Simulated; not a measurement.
# Ga2Na2As4K4, PBEsol: a self-consistent calculation at fixed positions

Program: an electronic-structure code (development build), plane waves with its own PAW datasets. The cell is strained, with displaced atoms. It was generated, and needn't be a real material.

## Input

Lengths are in Å, energies in eV and positions fractional. Keys for the starting density, mixing and convergence are left out.

```yaml
crystal:
  lattice:
    - [-0.035034, -0.145606, 6.842897]
    - [6.976628, -0.091649, -0.035884]
    - [3.405044, 7.600934, -3.603399]
  atoms:
    - { symbol: Ga, position: [0.780529, 0.478202, 0.012755] }
    - { symbol: Ga, position: [0.255319, 0.46553, 0.998547] }
    - { symbol: Na, position: [0.238055, 0.994909, 0.004939] }
    - { symbol: Na, position: [0.73835, 0.999659, 0.983104] }
    - { symbol: As, position: [0.594785, 0.622365, 0.188805] }
    - { symbol: As, position: [0.397859, 0.396008, 0.804219] }
    - { symbol: As, position: [0.876261, 0.812608, 0.812645] }
    - { symbol: As, position: [0.081006, 0.224426, 0.19898] }
    - { symbol: K, position: [0.804131, 0.444545, 0.624457] }
    - { symbol: K, position: [0.223376, 0.59386, 0.350906] }
    - { symbol: K, position: [0.666332, 0.067894, 0.346637] }
    - { symbol: K, position: [0.314061, 0.947693, 0.656503] }
kpoints:
  mp_grid: { grid: [3, 3, 3], shift: [0.0, 0.5, 0.0] }
magnetization:
  spin_polarized: false
scf:
  occupations: { method: fermi_dirac }
  lower_state_search: "off"
hamiltonian:
  pseudopotentials: { kind: paw }
  xc: pbesol
basis:
  ecutwfc: 420
```

## Result

- Free energy: -35759.0158 eV per cell, -2979.9180 eV per atom (its zero depends on the PAW datasets)
- Energy extrapolated to zero smearing: -35759.0122 eV per cell
- Valence electrons: 140
- k-points at the start of the run: 14
- Spin: not polarised

Electrons near each atom are the smooth valence density's integral over a sphere (radii in Å: Ga 1.40, Na 1.40, As 1.40, K 1.40). The spheres may overlap, only waves up to 11 Å⁻¹ are summed, and the values aren't ionic charges.

| Atom | Electrons |
|---|---|
| Ga 1 | 11.98 |
| Ga 2 | 11.80 |
| Na 3 | 8.30 |
| Na 4 | 8.32 |
| As 5 | 13.92 |
| As 6 | 13.96 |
| As 7 | 13.94 |
| As 8 | 14.10 |
| K 9 | 7.83 |
| K 10 | 7.84 |
| K 11 | 7.82 |
| K 12 | 7.82 |

Long-wave Fourier components of the smooth valence density, as its integral over the cell times exp(-iG·r), in electrons:

| h k l | d, Å | Re | Im |
|---|---|---|---|
| 0 0 1 | 7.567 | 41.5 | -1.05 |
| 0 1 0 | 6.400 | -19.5 | -2.46 |
| 1 0 -1 | 6.335 | 3.01 | 1.89 |
| 0 1 1 | 6.271 | -17.8 | 0.89 |
| 1 0 0 | 6.133 | -1.72 | 1.51 |
| 1 -1 -1 | 4.910 | -2.99 | -1.83 |
| 1 1 0 | 4.856 | -3.80 | -1.11 |
| 1 1 -1 | 4.181 | 21.4 | 2.55 |
| 1 0 -2 | 4.146 | 2.63 | 2.90 |
| 1 -1 -2 | 4.142 | -17.8 | -8.48 |
| 0 1 -1 | 4.140 | -2.25 | -5.49 |
| 1 -1 0 | 4.096 | 23.8 | 5.60 |
| 0 1 2 | 4.036 | -5.25 | 2.40 |
| 1 1 1 | 3.998 | -29.2 | -0.49 |

This state isn't known to be the ground state.
